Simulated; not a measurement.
# Cs2Au2Te2, r2SCAN: a self-consistent calculation at fixed positions

Program: an electronic-structure code (development build), plane waves with its own PAW datasets. The cell matches entry 1510107 of the Crystallography Open Database, at 1.029 times its volume per atom.

## Input

Lengths are in Å, energies in eV and positions fractional. Keys for the starting density, mixing and convergence are left out.

```yaml
crystal:
  lattice:
    - [6.270454, 0.0, 0.0]
    - [0.0, 5.377992, 0.0]
    - [0.0, 0.0, 7.240653]
  atoms:
    - { symbol: Cs, position: [0.25, 0.5, 0.7107] }
    - { symbol: Cs, position: [0.75, 0.5, 0.2893] }
    - { symbol: Au, position: [0.0, 0.0, 0.0] }
    - { symbol: Au, position: [0.5, 0.0, 0.0] }
    - { symbol: Te, position: [0.25, 0.0, 0.2907] }
    - { symbol: Te, position: [0.75, 0.0, 0.7093] }
kpoints:
  mp_grid: { grid: [3, 4, 3], shift: [0.5, 0.0, 0.5] }
magnetization:
  spin_polarized: false
scf:
  occupations: { method: fermi_dirac }
  lower_state_search: "off"
hamiltonian:
  pseudopotentials: { kind: paw }
  xc: r2scan
basis:
  ecutwfc: 500
```

## Result

- Free energy: -51693.5111 eV per cell, -8615.5852 eV per atom (its zero depends on the PAW datasets)
- Energy extrapolated to zero smearing: -51693.5111 eV per cell
- Valence electrons: 88
- k-points at the start of the run: 12
- Spin: not polarised

Electrons near each atom are the smooth valence density's integral over a sphere (radii in Å: Cs 1.40, Au 1.40, Te 1.40). The spheres may overlap, only waves up to 11 Å⁻¹ are summed, and the values aren't ionic charges.

| Atom | Electrons |
|---|---|
| Cs 1 | 6.68 |
| Cs 2 | 6.68 |
| Au 3 | 17.88 |
| Au 4 | 17.88 |
| Te 5 | 14.18 |
| Te 6 | 14.18 |

Long-wave Fourier components of the smooth valence density, as its integral over the cell times exp(-iG·r), in electrons:

| h k l | d, Å | Re | Im |
|---|---|---|---|
| 0 0 1 | 7.241 | 24.0 | 0.00 |
| 0 1 0 | 5.378 | 46.9 | 0.00 |
| 1 0 1 | 4.740 | -13.9 | 0.00 |
| 1 0 -1 | 4.740 | 13.9 | 0.00 |
| 0 1 1 | 4.317 | 26.2 | 0.00 |
| 0 1 -1 | 4.317 | 26.2 | 0.00 |
| 0 0 2 | 3.620 | 0.69 | 0.00 |
| 1 1 1 | 3.556 | -28.4 | 0.00 |
| 1 1 -1 | 3.556 | 28.4 | 0.00 |
| 1 -1 1 | 3.556 | -28.4 | 0.00 |
| 1 -1 -1 | 3.556 | 28.4 | 0.00 |
| 1 0 2 | 3.135 | 6.62 | 0.00 |
| 1 0 -2 | 3.135 | -6.62 | 0.00 |
| 2 0 0 | 3.135 | -1.69 | 0.00 |

This state isn't known to be the ground state.
